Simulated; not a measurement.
# Sr2MoFeO6, B3LYP: a self-consistent calculation at fixed positions

Program: an electronic-structure code (development build), plane waves with its own PAW datasets. The cell matches entry 1526639 of the Crystallography Open Database, at 1.036 times its volume per atom.

## Input

Lengths are in Å, energies in eV and positions fractional. Keys for the starting density, mixing and convergence are left out.

```yaml
crystal:
  lattice:
    - [0.0, 5.638661, 0.0]
    - [5.638661, 0.0, 0.0]
    - [2.819331, 2.819331, -4.000506]
  atoms:
    - { symbol: Sr, position: [0.75, 0.25, 0.5] }
    - { symbol: Sr, position: [0.25, 0.75, 0.5] }
    - { symbol: Mo, position: [0.5, 0.5, 0.0] }
    - { symbol: Fe, position: [0.0, 0.0, 0.0] }
    - { symbol: O, position: [0.235, 0.235, 0.53] }
    - { symbol: O, position: [0.765, 0.765, 0.47] }
    - { symbol: O, position: [0.248, 0.248, 0.0] }
    - { symbol: O, position: [0.248, 0.752, 0.0] }
    - { symbol: O, position: [0.752, 0.752, 0.0] }
    - { symbol: O, position: [0.752, 0.248, 0.0] }
kpoints:
  mp_grid: { grid: [2, 2, 3], shift: [0, 0, 0] }
magnetization:
  spin_polarized: false
scf:
  occupations: { method: fermi_dirac }
hamiltonian:
  pseudopotentials: { kind: paw }
  xc: b3lyp
basis:
  ecutwfc: 420
```

## Result

The hybrid ran on the mesh above. Its free energy and density were then corrected to a 4×4×5 mesh, by adding the change that a BLYP run showed between the two meshes.

- Free energy: -19989.4974 eV per cell, -1998.9497 eV per atom (its zero depends on the PAW datasets)
- Valence electrons: 86
- k-points at the start of the run: 6
- Spin: not polarised

Electrons near each atom are the smooth valence density's integral over a sphere (radii in Å: Sr 1.40, Mo 1.40, Fe 1.40, O 0.95). The spheres may overlap, only waves up to 11 Å⁻¹ are summed, and the values aren't ionic charges.

| Atom | Electrons |
|---|---|
| Sr 1 | 7.98 |
| Sr 2 | 7.98 |
| Mo 3 | 12.77 |
| Fe 4 | 16.65 |
| O 5 | 5.71 |
| O 6 | 5.71 |
| O 7 | 5.72 |
| O 8 | 5.72 |
| O 9 | 5.72 |
| O 10 | 5.72 |

Long-wave Fourier components of the smooth valence density, as its integral over the cell times exp(-iG·r), in electrons:

| h k l | d, Å | Re | Im |
|---|---|---|---|
| 0 1 0 | 4.609 | 4.56 | 0.00 |
| 0 1 1 | 4.609 | 4.56 | 0.00 |
| 1 0 0 | 4.609 | 4.56 | 0.00 |
| 1 0 1 | 4.609 | 4.56 | 0.00 |
| 0 0 1 | 4.000 | 20.6 | 0.00 |
| 1 1 1 | 3.987 | 20.5 | 0.00 |
| 1 -1 0 | 3.987 | 20.5 | 0.00 |
| 1 1 0 | 2.824 | 17.9 | 0.00 |
| 1 1 2 | 2.824 | 17.9 | 0.00 |
| 1 -1 1 | 2.824 | 17.9 | 0.00 |
| 1 -1 -1 | 2.824 | 17.9 | 0.00 |
| 0 2 1 | 2.819 | 17.8 | 0.00 |
| 2 0 1 | 2.819 | 17.8 | 0.00 |
| 0 1 2 | 2.411 | 2.18 | 0.00 |

This state isn't known to be the ground state.
